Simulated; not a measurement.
# Pd2Si2La, r2SCAN: a self-consistent calculation at fixed positions

Program: an electronic-structure code (development build), plane waves with its own PAW datasets. The cell is strained, with displaced atoms. It was generated, and needn't be a real material.

## Input

Lengths are in Å, energies in eV and positions fractional. Keys for the starting density, mixing and convergence are left out.

```yaml
crystal:
  lattice:
    - [-0.00148, 4.200972, 0.017826]
    - [4.198611, -0.00148, -0.013097]
    - [2.113717, 2.079125, -4.897358]
  atoms:
    - { symbol: Pd, position: [0.750969, 0.245668, 0.50399] }
    - { symbol: Pd, position: [0.23248, 0.764344, 0.497517] }
    - { symbol: Si, position: [0.355341, 0.366779, 0.253277] }
    - { symbol: Si, position: [0.622401, 0.620705, 0.74466] }
    - { symbol: La, position: [0.005617, 0.019702, 0.99075] }
kpoints:
  mp_grid: { grid: [5, 5, 4], shift: [0.0, 0.0, 0.5] }
magnetization:
  spin_polarized: false
scf:
  occupations: { method: cold, width: 0.0381 }
  lower_state_search: "off"
hamiltonian:
  pseudopotentials: { kind: paw }
  xc: r2scan
basis:
  ecutwfc: 500
```

## Result

- Free energy: -21518.7753 eV per cell, -4303.7551 eV per atom (its zero depends on the PAW datasets)
- Energy extrapolated to zero smearing: -21518.7752 eV per cell
- Valence electrons: 55
- k-points at the start of the run: 50
- Spin: not polarised

Electrons near each atom are the smooth valence density's integral over a sphere (radii in Å: Pd 1.40, Si 1.40, La 1.40). The spheres may overlap, only waves up to 11 Å⁻¹ are summed, and the values aren't ionic charges.

| Atom | Electrons |
|---|---|
| Pd 1 | 17.69 |
| Pd 2 | 17.69 |
| Si 3 | 3.75 |
| Si 4 | 3.77 |
| La 5 | 8.26 |

Long-wave Fourier components of the smooth valence density, as the integral over the cell of the density times exp(-iG·r), in electrons:

| h k l | d, Å | Re | Im |
|---|---|---|---|
| 0 0 1 | 4.899 | -23.2 | 0.57 |
| 1 0 0 | 3.873 | 4.82 | -0.30 |
| 0 1 1 | 3.868 | 2.03 | -0.47 |
| 0 1 0 | 3.851 | 4.65 | -0.87 |
| 1 0 1 | 3.849 | 0.82 | -0.19 |
| 1 -1 0 | 2.971 | -17.0 | -1.53 |
| 1 1 1 | 2.969 | -17.3 | -0.49 |
| 1 0 -1 | 2.589 | 3.13 | -0.26 |
| 0 1 2 | 2.586 | 4.24 | 0.01 |
| 0 1 -1 | 2.570 | 2.14 | -0.45 |
| 1 0 2 | 2.568 | 5.74 | 0.39 |
| 1 -1 -1 | 2.552 | 22.7 | 1.85 |
| 1 1 0 | 2.541 | 22.8 | -0.05 |
| 1 1 2 | 2.537 | 22.8 | 0.10 |

This state isn't known to be the ground state.
